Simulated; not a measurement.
# Cl2S2Hg2, a composed functional: a self-consistent calculation at fixed positions

Program: an electronic-structure code (development build), plane waves with its own PAW datasets. The cell is a known structure type with other elements put in, then strained and with its atoms displaced. It was generated, and needn't be a real material.

## Input

Lengths are in Å, energies in eV and positions fractional. Keys for the starting density, mixing and convergence are left out.

```yaml
crystal:
  lattice:
    - [4.245, 0.010908, -0.057193]
    - [0.010908, 4.24138, 0.033349]
    - [-0.096941, 0.056526, 7.256268]
  atoms:
    - { symbol: Cl, position: [0.999538, 0.502249, 0.650056] }
    - { symbol: Cl, position: [0.521305, 0.971654, 0.369082] }
    - { symbol: S, position: [0.997256, 0.978181, 0.002905] }
    - { symbol: S, position: [0.497839, 0.466311, 0.000581] }
    - { symbol: Hg, position: [0.002577, 0.527972, 0.177621] }
    - { symbol: Hg, position: [0.519466, 0.990208, 0.833868] }
kpoints:
  mp_grid: { grid: [3, 3, 2], shift: [0, 0, 0] }
magnetization:
  spin_polarized: false
scf:
  occupations: { method: fermi_dirac }
hamiltonian:
  pseudopotentials: { kind: paw }
  xc: { exchange: pbesol, correlation: pbesol, exx: { coeff: 0.208 } }
basis:
  ecutwfc: 420
```

## Result

The hybrid ran on the mesh above. Its free energy and density were then corrected to a 4×4×3 mesh, by adding the change that a PBEsol run showed between the two meshes.

- Free energy: -31311.9505 eV per cell, -5218.6584 eV per atom (its zero depends on the PAW datasets)
- Valence electrons: 66
- k-points at the start of the run: 10
- Spin: not polarised

Electrons near each atom are the smooth valence density's integral over a sphere (radii in Å: Cl 1.28, S 1.32, Hg 1.40). The spheres may overlap, only waves up to 11 Å⁻¹ are summed, and the values aren't ionic charges.

| Atom | Electrons |
|---|---|
| Cl 1 | 6.11 |
| Cl 2 | 6.11 |
| S 3 | 5.46 |
| S 4 | 5.38 |
| Hg 5 | 18.62 |
| Hg 6 | 18.66 |

Long-wave Fourier components of the smooth valence density, as its integral over the cell times exp(-iG·r), in electrons:

| h k l | d, Å | Re | Im |
|---|---|---|---|
| 0 0 1 | 7.254 | 19.3 | -0.25 |
| 1 0 0 | 4.244 | 0.16 | 2.35 |
| 0 1 0 | 4.241 | 0.18 | 4.34 |
| 1 0 -1 | 3.707 | 0.82 | 18.6 |
| 0 1 1 | 3.687 | 2.69 | 18.7 |
| 0 1 -1 | 3.636 | -1.34 | -17.1 |
| 0 0 2 | 3.627 | -10.7 | 1.19 |
| 1 0 1 | 3.621 | -1.72 | -17.7 |
| 1 1 0 | 3.008 | -26.5 | 4.03 |
| 1 -1 0 | 2.992 | -26.1 | 0.47 |
| 1 -1 -1 | 2.796 | 0.13 | -1.11 |
| 1 0 -2 | 2.795 | -0.41 | 25.0 |
| 1 1 -1 | 2.786 | -3.94 | 2.34 |
| 0 1 2 | 2.778 | 2.49 | 23.4 |

This state isn't known to be the ground state.
